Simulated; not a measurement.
# Zr4O12Ba4, r2SCAN +U: a self-consistent calculation at fixed positions

Program: an electronic-structure code (development build), plane waves with its own PAW datasets. The cell is a crystal's, with a point defect. It was generated, and needn't be a real material.

## Input

Lengths are in Å, energies in eV and positions fractional. Keys for the starting density, mixing and convergence are left out.

```yaml
crystal:
  lattice:
    - [4.19293513, 4.19293513, 0.0]
    - [-4.19293513, 4.19293513, 0.0]
    - [0.0, 0.0, 8.38587025]
  atoms:
    - { symbol: Zr, position: [0.0, 0.0, 0.0] }
    - { symbol: Zr, position: [0.0, 0.0, 0.5] }
    - { symbol: Zr, position: [0.5, 0.5, 0.009226071] }
    - { symbol: Zr, position: [0.5, 0.5, 0.490773929] }
    - { symbol: O, position: [0.25, 0.75, 0.0] }
    - { symbol: O, position: [0.25, 0.75, 0.5] }
    - { symbol: O, position: [0.75, 0.25, 0.0] }
    - { symbol: O, position: [0.75, 0.25, 0.5] }
    - { symbol: O, position: [0.25, 0.25, 0.0] }
    - { symbol: O, position: [0.25, 0.25, 0.5] }
    - { symbol: O, position: [0.75, 0.75, 0.0] }
    - { symbol: O, position: [0.75, 0.75, 0.5] }
    - { symbol: O, position: [0.0, 0.0, 0.25] }
    - { symbol: O, position: [0.0, 0.0, 0.75] }
    - { symbol: O, position: [0.5, 0.5, 0.25] }
    - { symbol: O, position: [0.5, 0.5, 0.75], spin: 1.0 }
    - { symbol: Ba, position: [0.5, 0.0, 0.25] }
    - { symbol: Ba, position: [0.5, 0.0, 0.75] }
    - { symbol: Ba, position: [0.0, 0.5, 0.25] }
    - { symbol: Ba, position: [0.0, 0.5, 0.75] }
kpoints:
  mp_grid: { grid: [3, 3, 2], shift: [0.5, 0.5, 0.5] }
magnetization:
  spin_polarized: true
scf:
  occupations: { method: fermi_dirac }
hamiltonian:
  pseudopotentials: { kind: paw }
  xc: r2scan
  hubbard:
    projectors: all-electron-ortho-atomic
    sites: [{ species: O, l: p, u_eff: 7.18 }]
basis:
  ecutwfc: 500
total_charge: 1
```

## Result

- Free energy: -47481.9359 eV per cell, -2374.0968 eV per atom (its zero depends on the PAW datasets)
- Energy extrapolated to zero smearing: -47481.9359 eV per cell
- Valence electrons: 159
- k-points at the start of the run: 9 (the crystal's symmetry wasn't imposed)
- Spin: collinear
- Total spin moment of the cell: about 1.0 μB

Electrons near each atom are the smooth valence density's integral over a sphere (radii in Å: Zr 1.40, O 0.95, Ba 1.40). The spheres may overlap, only waves up to 11 Å⁻¹ are summed, and the values aren't ionic charges. The spin moments are the program's own, from other spheres that don't overlap.

| Atom | Electrons | Spin moment, μB |
|---|---|---|
| Zr 1 | 10.17 | 0.00 |
| Zr 2 | 10.17 | 0.00 |
| Zr 3 | 10.21 | -0.01 |
| Zr 4 | 10.21 | -0.01 |
| O 5 | 5.85 | 0.00 |
| O 6 | 5.85 | 0.00 |
| O 7 | 5.85 | 0.00 |
| O 8 | 5.85 | 0.00 |
| O 9 | 5.85 | 0.02 |
| O 10 | 5.85 | 0.02 |
| O 11 | 5.85 | 0.02 |
| O 12 | 5.85 | 0.02 |
| O 13 | 5.85 | 0.00 |
| O 14 | 5.85 | 0.00 |
| O 15 | 5.90 | 0.00 |
| O 16 | 5.57 | 0.83 |
| Ba 17 | 7.33 | 0.00 |
| Ba 18 | 7.32 | 0.00 |
| Ba 19 | 7.33 | 0.00 |
| Ba 20 | 7.32 | 0.00 |

Long-wave Fourier components of the smooth valence density, as its integral over the cell times exp(-iG·r), in electrons:

| h k l | d, Å | Re | Im |
|---|---|---|---|
| 0 0 1 | 8.386 | 0.00 | -1.43 |
| 0 1 0 | 5.930 | 0.34 | 0.00 |
| 1 0 0 | 5.930 | 0.34 | 0.00 |
| 0 1 1 | 4.842 | 0.00 | 1.27 |
| 0 1 -1 | 4.842 | 0.00 | -1.27 |
| 1 0 1 | 4.842 | 0.00 | 1.27 |
| 1 0 -1 | 4.842 | 0.00 | -1.27 |
| 1 1 0 | 4.193 | 30.5 | 0.00 |
| 1 -1 0 | 4.193 | 30.3 | 0.00 |
| 0 0 2 | 4.193 | 31.1 | 0.00 |
| 1 1 1 | 3.750 | 0.00 | -1.00 |
| 1 1 -1 | 3.750 | 0.00 | 1.00 |
| 1 -1 1 | 3.750 | 0.00 | -1.14 |
| 1 -1 -1 | 3.750 | 0.00 | 1.14 |

This state isn't known to be the ground state.
